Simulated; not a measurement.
# F8Cd4Co2, a composed functional: a self-consistent calculation at fixed positions

Program: an electronic-structure code (development build), plane waves with its own PAW datasets. The cell is a known structure type with other elements put in, at an estimated volume. It was generated, and needn't be a real material.

## Input

Lengths are in Å, energies in eV and positions fractional. Keys for the starting density, mixing and convergence are left out.

```yaml
crystal:
  lattice:
    - [5.42717056, 0.0, 0.0]
    - [0.0, 9.67613849, 0.0]
    - [0.0, 0.0, 3.12458611]
  atoms:
    - { symbol: F, position: [0.37, 0.31, 0.0] }
    - { symbol: F, position: [0.63, 0.69, 0.0] }
    - { symbol: F, position: [0.87, 0.19, 0.0] }
    - { symbol: F, position: [0.13, 0.81, 0.0] }
    - { symbol: Cd, position: [0.058, 0.32, 0.5] }
    - { symbol: Cd, position: [0.942, 0.68, 0.5] }
    - { symbol: Cd, position: [0.558, 0.18, 0.5] }
    - { symbol: Cd, position: [0.442, 0.82, 0.5] }
    - { symbol: Co, position: [0.0, 0.0, 0.0] }
    - { symbol: Co, position: [0.5, 0.5, 0.0] }
    - { symbol: F, position: [0.21, 0.05, 0.5] }
    - { symbol: F, position: [0.79, 0.95, 0.5] }
    - { symbol: F, position: [0.71, 0.45, 0.5] }
    - { symbol: F, position: [0.29, 0.55, 0.5] }
kpoints:
  mp_grid: { grid: [4, 2, 6], shift: [0.5, 0.5, 0.5] }
magnetization:
  spin_polarized: false
scf:
  occupations: { method: fermi_dirac }
  lower_state_search: "off"
hamiltonian:
  pseudopotentials: { kind: paw }
  xc: { exchange: r2scan, correlation: pbe }
basis:
  ecutwfc: 500
```

## Result

- Free energy: -49807.8504 eV per cell, -3557.7036 eV per atom (its zero depends on the PAW datasets)
- Energy extrapolated to zero smearing: -49807.7186 eV per cell
- Valence electrons: 170
- k-points at the start of the run: 6
- Spin: not polarised

Electrons near each atom are the smooth valence density's integral over a sphere (radii in Å: F 0.96, Cd 1.40, Co 1.39). The spheres may overlap, only waves up to 11 Å⁻¹ are summed, and the values aren't ionic charges.

| Atom | Electrons |
|---|---|
| F 1 | 6.81 |
| F 2 | 6.81 |
| F 3 | 6.81 |
| F 4 | 6.81 |
| Cd 5 | 18.73 |
| Cd 6 | 18.73 |
| Cd 7 | 18.73 |
| Cd 8 | 18.73 |
| Co 9 | 17.06 |
| Co 10 | 17.06 |
| F 11 | 6.78 |
| F 12 | 6.78 |
| F 13 | 6.78 |
| F 14 | 6.78 |

Long-wave Fourier components of the smooth valence density, as its integral over the cell times exp(-iG·r), in electrons:

| h k l | d, Å | Re | Im |
|---|---|---|---|
| 0 2 0 | 4.838 | -10.9 | 0.00 |
| 1 1 0 | 4.734 | 15.3 | 0.00 |
| 1 -1 0 | 4.734 | 15.3 | 0.00 |
| 1 2 0 | 3.611 | 14.7 | 0.00 |
| 1 -2 0 | 3.611 | -14.7 | 0.00 |
| 0 0 1 | 3.125 | -29.6 | 0.00 |
| 1 3 0 | 2.773 | 60.5 | 0.00 |
| 1 -3 0 | 2.773 | 60.5 | 0.00 |
| 2 0 0 | 2.714 | 41.9 | 0.00 |
| 0 2 1 | 2.625 | 23.6 | 0.00 |
| 0 2 -1 | 2.625 | 23.6 | 0.00 |
| 2 1 0 | 2.613 | -13.7 | 0.00 |
| 2 -1 0 | 2.613 | 13.7 | 0.00 |
| 1 1 1 | 2.608 | 43.0 | 0.00 |

This state isn't known to be the ground state.
